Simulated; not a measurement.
# Au2Li4Sb2, PBE: a self-consistent calculation at fixed positions

Program: an electronic-structure code (development build), plane waves with its own PAW datasets. The cell is strained, with displaced atoms. It was generated, and needn't be a real material.

## Input

Lengths are in Å, energies in eV and positions fractional. Keys for the starting density, mixing and convergence are left out.

```yaml
crystal:
  lattice:
    - [-6.235754, 3.087184, 3.520632]
    - [2.971745, 0.035563, 3.192805]
    - [3.151893, 3.299802, -0.144586]
  atoms:
    - { symbol: Au, position: [0.352022, 0.122677, 0.04798] }
    - { symbol: Au, position: [0.86775, 0.622891, 0.626418] }
    - { symbol: Li, position: [0.244228, 0.712416, 0.78285] }
    - { symbol: Li, position: [0.747006, 0.299166, 0.219833] }
    - { symbol: Sb, position: [0.99907, 0.010577, 0.975923] }
    - { symbol: Sb, position: [0.507603, 0.468172, 0.526391] }
    - { symbol: Li, position: [0.128001, 0.364101, 0.379483] }
    - { symbol: Li, position: [0.621051, 0.873282, 0.857379] }
kpoints:
  mp_grid: { grid: [3, 5, 5], shift: [0.0, 0.0, 0.0] }
magnetization:
  spin_polarized: false
scf:
  occupations: { method: fermi_dirac }
  lower_state_search: "off"
hamiltonian:
  pseudopotentials: { kind: paw }
  xc: pbe
basis:
  ecutwfc: 420
```

## Result

- Free energy: -40089.8416 eV per cell, -5011.2302 eV per atom (its zero depends on the PAW datasets)
- Energy extrapolated to zero smearing: -40089.8274 eV per cell
- Valence electrons: 80
- k-points at the start of the run: 38
- Spin: not polarised

Electrons near each atom are the smooth valence density's integral over a sphere (radii in Å: Au 1.40, Li 1.40, Sb 1.40). The spheres may overlap, only waves up to 11 Å⁻¹ are summed, and the values aren't ionic charges.

| Atom | Electrons |
|---|---|
| Au 1 | 17.99 |
| Au 2 | 18.00 |
| Li 3 | 2.94 |
| Li 4 | 2.77 |
| Sb 5 | 13.31 |
| Sb 6 | 13.29 |
| Li 7 | 2.79 |
| Li 8 | 2.88 |

Long-wave Fourier components of the smooth valence density, as the integral over the cell of the density times exp(-iG·r), in electrons:

| h k l | d, Å | Re | Im |
|---|---|---|---|
| 1 0 0 | 7.449 | 1.29 | -0.46 |
| 0 0 1 | 3.978 | 4.26 | 9.61 |
| 0 1 0 | 3.870 | -0.85 | -2.85 |
| 1 0 -1 | 3.865 | 13.2 | -23.6 |
| 2 0 0 | 3.725 | 11.5 | 21.7 |
| 1 -1 -1 | 3.718 | -4.05 | -3.17 |
| 0 1 1 | 3.641 | 22.6 | -20.0 |
| 1 -1 0 | 3.581 | 18.3 | -24.7 |
| 1 1 0 | 3.304 | -6.25 | -2.06 |
| 1 0 1 | 3.236 | -3.98 | -8.51 |
| 2 -1 -1 | 3.082 | -5.59 | 0.29 |
| 2 0 -1 | 3.062 | 1.59 | 0.53 |
| 1 1 1 | 2.954 | -3.02 | -5.39 |
| 2 -1 0 | 2.826 | 0.21 | 1.17 |

This state isn't known to be the ground state.
